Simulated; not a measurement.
# O4Ag2In2, r2SCAN: a self-consistent calculation at fixed positions

Program: an electronic-structure code (development build), plane waves with its own PAW datasets. The cell is a known structure type with other elements put in, then strained and with its atoms displaced. It was generated, and needn't be a real material.

## Input

Lengths are in Å, energies in eV and positions fractional. Keys for the starting density, mixing and convergence are left out.

```yaml
crystal:
  lattice:
    - [1.65406, 2.998028, 0.021701]
    - [-1.756854, 3.057376, 0.021902]
    - [-0.000756, 0.094548, 12.915925]
  atoms:
    - { symbol: O, position: [0.345556, 0.344314, 0.085207] }
    - { symbol: O, position: [0.662756, 0.673919, 0.579471] }
    - { symbol: O, position: [0.338715, 0.338992, 0.416564] }
    - { symbol: O, position: [0.652166, 0.686205, 0.918464] }
    - { symbol: Ag, position: [0.330924, 0.341554, 0.243117] }
    - { symbol: Ag, position: [0.663543, 0.663219, 0.754596] }
    - { symbol: In, position: [0.991671, 0.012062, 0.999062] }
    - { symbol: In, position: [0.013962, 0.994311, 0.503816] }
kpoints:
  mp_grid: { grid: [6, 6, 2], shift: [0.5, 0.5, 0.0] }
magnetization:
  spin_polarized: false
scf:
  occupations: { method: cold, width: 0.0647 }
  lower_state_search: "off"
hamiltonian:
  pseudopotentials: { kind: paw }
  xc: r2scan
basis:
  ecutwfc: 500
```

## Result

- Free energy: -28704.5494 eV per cell, -3588.0687 eV per atom (its zero depends on the PAW datasets)
- Energy extrapolated to zero smearing: -28704.5494 eV per cell
- Valence electrons: 88
- k-points at the start of the run: 36
- Spin: not polarised

Electrons near each atom are the smooth valence density's integral over a sphere (radii in Å: O 0.95, Ag 1.40, In 1.40). The spheres may overlap, only waves up to 11 Å⁻¹ are summed, and the values aren't ionic charges.

| Atom | Electrons |
|---|---|
| O 1 | 5.66 |
| O 2 | 5.64 |
| O 3 | 5.60 |
| O 4 | 5.65 |
| Ag 5 | 18.00 |
| Ag 6 | 17.94 |
| In 7 | 11.36 |
| In 8 | 11.38 |

Long-wave Fourier components of the smooth valence density, as the integral over the cell of the density times exp(-iG·r), in electrons:

| h k l | d, Å | Re | Im |
|---|---|---|---|
| 0 0 1 | 12.915 | 1.24 | 0.10 |
| 0 0 2 | 6.457 | -0.30 | -0.86 |
| 0 0 3 | 4.305 | -3.67 | 0.75 |
| 0 0 4 | 3.229 | 33.2 | 0.20 |
| 1 1 0 | 3.026 | -5.18 | -0.05 |
| 0 1 0 | 3.015 | -7.23 | 0.51 |
| 1 1 1 | 2.956 | 29.8 | 0.33 |
| 0 1 1 | 2.941 | -29.0 | 0.37 |
| 1 1 -1 | 2.937 | -29.9 | 0.69 |
| 0 1 -1 | 2.932 | 28.4 | -1.92 |
| 1 0 0 | 2.928 | -7.55 | -0.47 |
| 1 0 1 | 2.860 | -29.0 | 0.71 |
| 1 0 -1 | 2.851 | 27.4 | 0.85 |
| 1 1 2 | 2.756 | 22.6 | -0.90 |

This state isn't known to be the ground state.
